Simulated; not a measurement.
# Cu6S4K2, r2SCAN: a self-consistent calculation at fixed positions

Program: an electronic-structure code (development build), plane waves with its own PAW datasets. The cell matches entry 7221193 of the Crystallography Open Database, at 1.016 times its volume per atom.

## Input

Lengths are in Å, energies in eV and positions fractional. Keys for the starting density, mixing and convergence are left out.

```yaml
crystal:
  lattice:
    - [0.0, 3.967114, 0.0]
    - [7.426023, -1.983557, 0.0]
    - [3.280017, 0.0, -7.543538]
  atoms:
    - { symbol: Cu, position: [0.0606, 0.1212, 0.5979] }
    - { symbol: Cu, position: [0.9394, 0.8788, 0.4021] }
    - { symbol: S, position: [0.1953, 0.3906, 0.3153] }
    - { symbol: S, position: [0.8047, 0.6094, 0.6847] }
    - { symbol: Cu, position: [0.6884, 0.3768, 0.5735] }
    - { symbol: Cu, position: [0.3116, 0.6232, 0.4265] }
    - { symbol: K, position: [0.1346, 0.2692, 0.9567] }
    - { symbol: K, position: [0.8654, 0.7308, 0.0433] }
    - { symbol: Cu, position: [0.5964, 0.1928, 0.3564] }
    - { symbol: Cu, position: [0.4036, 0.8072, 0.6436] }
    - { symbol: S, position: [0.5204, 0.0408, 0.7605] }
    - { symbol: S, position: [0.4796, 0.9592, 0.2395] }
kpoints:
  mp_grid: { grid: [5, 3, 3], shift: [0.0, 0.5, 0.0] }
magnetization:
  spin_polarized: false
scf:
  occupations: { method: fermi_dirac }
  lower_state_search: "off"
hamiltonian:
  pseudopotentials: { kind: paw }
  xc: r2scan
basis:
  ecutwfc: 500
```

## Result

- Free energy: -46502.3835 eV per cell, -3875.1986 eV per atom (its zero depends on the PAW datasets)
- Energy extrapolated to zero smearing: -46502.3825 eV per cell
- Valence electrons: 156
- k-points at the start of the run: 23
- Spin: not polarised

Electrons near each atom are the smooth valence density's integral over a sphere (radii in Å: Cu 1.40, S 1.32, K 1.40). The spheres may overlap, only waves up to 11 Å⁻¹ are summed, and the values aren't ionic charges.

| Atom | Electrons |
|---|---|
| Cu 1 | 18.65 |
| Cu 2 | 18.65 |
| S 3 | 5.42 |
| S 4 | 5.42 |
| Cu 5 | 18.64 |
| Cu 6 | 18.64 |
| K 7 | 7.85 |
| K 8 | 7.85 |
| Cu 9 | 18.59 |
| Cu 10 | 18.59 |
| S 11 | 5.47 |
| S 12 | 5.47 |

Long-wave Fourier components of the smooth valence density, as its integral over the cell times exp(-iG·r), in electrons:

| h k l | d, Å | Re | Im |
|---|---|---|---|
| 0 0 1 | 7.543 | -72.6 | 0.00 |
| 0 1 0 | 6.810 | 13.1 | 0.00 |
| 0 1 1 | 6.508 | -4.11 | 0.00 |
| 0 1 -1 | 4.277 | -3.93 | 0.00 |
| 0 1 2 | 4.055 | -12.8 | 0.00 |
| 1 0 0 | 3.809 | -5.46 | 0.00 |
| 1 -1 0 | 3.809 | -5.46 | 0.00 |
| 0 0 2 | 3.772 | 20.4 | 0.00 |
| 0 2 1 | 3.707 | -1.51 | 0.00 |
| 1 0 1 | 3.564 | 12.1 | 0.00 |
| 1 -1 -1 | 3.564 | 12.1 | 0.00 |
| 0 2 0 | 3.405 | -24.9 | 0.00 |
| 1 0 -1 | 3.257 | 4.64 | 0.00 |
| 1 -1 1 | 3.257 | 4.64 | 0.00 |

This state isn't known to be the ground state.
